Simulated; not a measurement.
# N2CrCl4, r2SCAN: a self-consistent calculation at fixed positions

Program: an electronic-structure code (development build), plane waves with its own PAW datasets. The cell is a known structure type with other elements put in, at an estimated volume. It was generated, and needn't be a real material.

## Input

Lengths are in Å, energies in eV and positions fractional. Keys for the starting density, mixing and convergence are left out.

```yaml
crystal:
  lattice:
    - [0.0, 4.42846463, 0.0]
    - [4.42846463, 0.0, 0.0]
    - [2.21423231, 2.21423231, -6.79039869]
  atoms:
    - { symbol: "N", position: [0.362, 0.362, 0.276] }
    - { symbol: "N", position: [0.638, 0.638, 0.724] }
    - { symbol: Cr, position: [0.0, 0.0, 0.0] }
    - { symbol: Cl, position: [0.6544, 0.1544, 0.6912] }
    - { symbol: Cl, position: [0.1544, 0.6544, 0.6912] }
    - { symbol: Cl, position: [0.3456, 0.8456, 0.3088] }
    - { symbol: Cl, position: [0.8456, 0.3456, 0.3088] }
kpoints:
  mp_grid: { grid: [4, 4, 3], shift: [0.0, 0.0, 0.5] }
magnetization:
  spin_polarized: false
scf:
  occupations: { method: gaussian, width: 0.1091 }
  lower_state_search: "off"
hamiltonian:
  pseudopotentials: { kind: paw }
  xc: r2scan
basis:
  ecutwfc: 500
```

## Result

- Free energy: -8473.3043 eV per cell, -1210.4720 eV per atom (its zero depends on the PAW datasets)
- Energy extrapolated to zero smearing: -8473.2707 eV per cell
- Valence electrons: 52
- k-points at the start of the run: 17
- Spin: not polarised

Electrons near each atom are the smooth valence density's integral over a sphere (radii in Å: N 1.02, Cr 1.40, Cl 1.28). The spheres may overlap, only waves up to 11 Å⁻¹ are summed, and the values aren't ionic charges.

| Atom | Electrons |
|---|---|
| N 1 | 4.30 |
| N 2 | 4.30 |
| Cr 3 | 12.34 |
| Cl 4 | 6.11 |
| Cl 5 | 6.11 |
| Cl 6 | 6.11 |
| Cl 7 | 6.11 |

Long-wave Fourier components of the smooth valence density, as its integral over the cell times exp(-iG·r), in electrons:

| h k l | d, Å | Re | Im |
|---|---|---|---|
| 0 0 1 | 6.790 | 2.26 | 0.00 |
| 0 1 0 | 4.210 | 5.70 | 0.00 |
| 0 1 1 | 4.210 | 5.70 | 0.00 |
| 1 0 0 | 4.210 | 5.70 | 0.00 |
| 1 0 1 | 4.210 | 5.70 | 0.00 |
| 0 0 2 | 3.395 | -8.69 | 0.00 |
| 0 1 2 | 3.166 | 15.1 | 0.00 |
| 0 1 -1 | 3.166 | 15.1 | 0.00 |
| 1 0 2 | 3.166 | 15.1 | 0.00 |
| 1 0 -1 | 3.166 | 15.1 | 0.00 |
| 1 -1 0 | 3.131 | 1.71 | 0.00 |
| 1 1 1 | 3.131 | 1.71 | 0.00 |
| 1 1 0 | 2.844 | 12.4 | 0.00 |
| 1 1 2 | 2.844 | 12.4 | 0.00 |

This state isn't known to be the ground state.
